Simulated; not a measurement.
# HgIn, HSE06: a self-consistent calculation at fixed positions

Program: an electronic-structure code (development build), plane waves with its own PAW datasets. The cell is strained, with displaced atoms. It was generated, and needn't be a real material.

## Input

Lengths are in Å, energies in eV and positions fractional. Keys for the starting density, mixing and convergence are left out.

```yaml
crystal:
  lattice:
    - [1.987436, 3.13193, 0.015976]
    - [-1.714038, 2.974083, -0.093969]
    - [0.042793, -2.090189, 4.324202]
  atoms:
    - { symbol: Hg, position: [0.985812, 0.028866, 0.993245] }
    - { symbol: In, position: [0.54135, 0.345414, 0.470953] }
kpoints:
  mp_grid: { grid: [4, 4, 3], shift: [0, 0, 0] }
magnetization:
  spin_polarized: false
scf:
  occupations: { method: gaussian, width: 0.0685 }
hamiltonian:
  pseudopotentials: { kind: paw }
  xc: hse06
basis:
  ecutwfc: 420
```

## Result

The hybrid ran on the mesh above. Its free energy and density were then corrected to a 6×6×4 mesh, by adding the change that a PBE run showed between the two meshes.

- Free energy: -19418.2097 eV per cell, -9709.1048 eV per atom (its zero depends on the PAW datasets)
- Valence electrons: 33
- k-points at the start of the run: 26
- Spin: not polarised

Electrons near each atom are the smooth valence density's integral over a sphere (radii in Å: Hg 1.40, In 1.40). The spheres may overlap, only waves up to 11 Å⁻¹ are summed, and the values aren't ionic charges.

| Atom | Electrons |
|---|---|
| Hg 1 | 18.66 |
| In 2 | 11.44 |

Long-wave Fourier components of the smooth valence density, as its integral over the cell times exp(-iG·r), in electrons:

| h k l | d, Å | Re | Im |
|---|---|---|---|
| 0 0 1 | 4.291 | 6.17 | -1.08 |
| 1 0 0 | 3.213 | 5.44 | 3.23 |
| 1 1 -1 | 2.982 | 5.86 | -5.46 |
| 0 1 0 | 2.912 | 7.84 | -8.29 |
| 1 0 -1 | 2.879 | 18.6 | -2.54 |
| 0 1 -1 | 2.819 | 16.6 | 2.42 |
| 1 1 0 | 2.720 | 16.6 | 3.42 |
| 1 0 1 | 2.346 | 15.4 | 0.81 |
| 1 1 -2 | 2.244 | 14.2 | 0.28 |
| 0 0 2 | 2.146 | 13.4 | 2.58 |
| 0 1 1 | 2.139 | 10.6 | 3.58 |
| 0 1 -2 | 2.031 | 3.65 | -4.82 |
| 1 0 -2 | 1.988 | 3.83 | 2.81 |
| 1 1 1 | 1.938 | 4.50 | -3.91 |

This state isn't known to be the ground state.
